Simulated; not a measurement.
# O6PtNa2H6, PBE: a self-consistent calculation at fixed positions

Program: an electronic-structure code (development build), plane waves with its own PAW datasets. The cell is strained, with displaced atoms. It was generated, and needn't be a real material.

## Input

Lengths are in Å, energies in eV and positions fractional. Keys for the starting density, mixing and convergence are left out.

```yaml
crystal:
  lattice:
    - [3.007673, 5.075319, -0.062089]
    - [-2.921796, 5.025738, -0.07235]
    - [0.008368, -0.063295, 4.759005]
  atoms:
    - { symbol: O, position: [0.299348, 0.718638, 0.284261] }
    - { symbol: O, position: [0.002295, 0.29111, 0.240803] }
    - { symbol: O, position: [0.726748, 0.967434, 0.250047] }
    - { symbol: O, position: [0.719253, 0.269875, 0.766251] }
    - { symbol: O, position: [0.007687, 0.709972, 0.728262] }
    - { symbol: O, position: [0.258437, 0.028121, 0.750605] }
    - { symbol: Pt, position: [0.032463, 0.010421, 0.989759] }
    - { symbol: Na, position: [0.333243, 0.345918, 0.996204] }
    - { symbol: Na, position: [0.676618, 0.654004, 0.005581] }
    - { symbol: H, position: [0.337956, 0.818965, 0.387689] }
    - { symbol: H, position: [0.864047, 0.33939, 0.398701] }
    - { symbol: H, position: [0.784511, 0.844887, 0.388827] }
    - { symbol: H, position: [0.650545, 0.20532, 0.599347] }
    - { symbol: H, position: [0.14517, 0.671461, 0.622184] }
    - { symbol: H, position: [0.178086, 0.174845, 0.608619] }
kpoints:
  mp_grid: { grid: [4, 4, 4], shift: [0.5, 0.0, 0.0] }
magnetization:
  spin_polarized: false
scf:
  occupations: { method: fermi_dirac }
  lower_state_search: "off"
hamiltonian:
  pseudopotentials: { kind: paw }
  xc: pbe
basis:
  ecutwfc: 420
```

## Result

- Free energy: -18994.3845 eV per cell, -1266.2923 eV per atom (its zero depends on the PAW datasets)
- Energy extrapolated to zero smearing: -18994.3844 eV per cell
- Valence electrons: 78
- k-points at the start of the run: 32
- Spin: not polarised

Electrons near each atom are the smooth valence density's integral over a sphere (radii in Å: O 0.95, Pt 1.40, Na 1.40, H 0.66). The spheres may overlap, only waves up to 11 Å⁻¹ are summed, and the values aren't ionic charges.

| Atom | Electrons |
|---|---|
| O 1 | 5.89 |
| O 2 | 5.82 |
| O 3 | 5.83 |
| O 4 | 5.78 |
| O 5 | 5.86 |
| O 6 | 5.93 |
| Pt 7 | 17.45 |
| Na 8 | 8.36 |
| Na 9 | 8.40 |
| H 10 | 1.39 |
| H 11 | 0.87 |
| H 12 | 1.21 |
| H 13 | 0.91 |
| H 14 | 1.29 |
| H 15 | 0.94 |

Long-wave Fourier components of the smooth valence density, as its integral over the cell times exp(-iG·r), in electrons:

| h k l | d, Å | Re | Im |
|---|---|---|---|
| 1 0 0 | 5.151 | 14.8 | -2.92 |
| 0 1 0 | 5.075 | 12.6 | -0.79 |
| 1 1 0 | 5.049 | 12.5 | -3.97 |
| 0 0 1 | 4.758 | 25.4 | 0.79 |
| 1 0 -1 | 3.513 | 2.72 | -2.67 |
| 1 1 -1 | 3.510 | 6.09 | -5.59 |
| 0 1 -1 | 3.500 | 0.78 | -4.17 |
| 1 0 1 | 3.477 | 6.21 | 1.13 |
| 0 1 1 | 3.442 | 6.71 | -2.09 |
| 1 1 1 | 3.417 | 2.31 | -1.77 |
| 1 -1 0 | 2.964 | 12.8 | -0.96 |
| 2 1 0 | 2.949 | 8.34 | -6.32 |
| 1 2 0 | 2.906 | 9.25 | -3.72 |
| 2 0 0 | 2.575 | -6.47 | -3.87 |

This state isn't known to be the ground state.
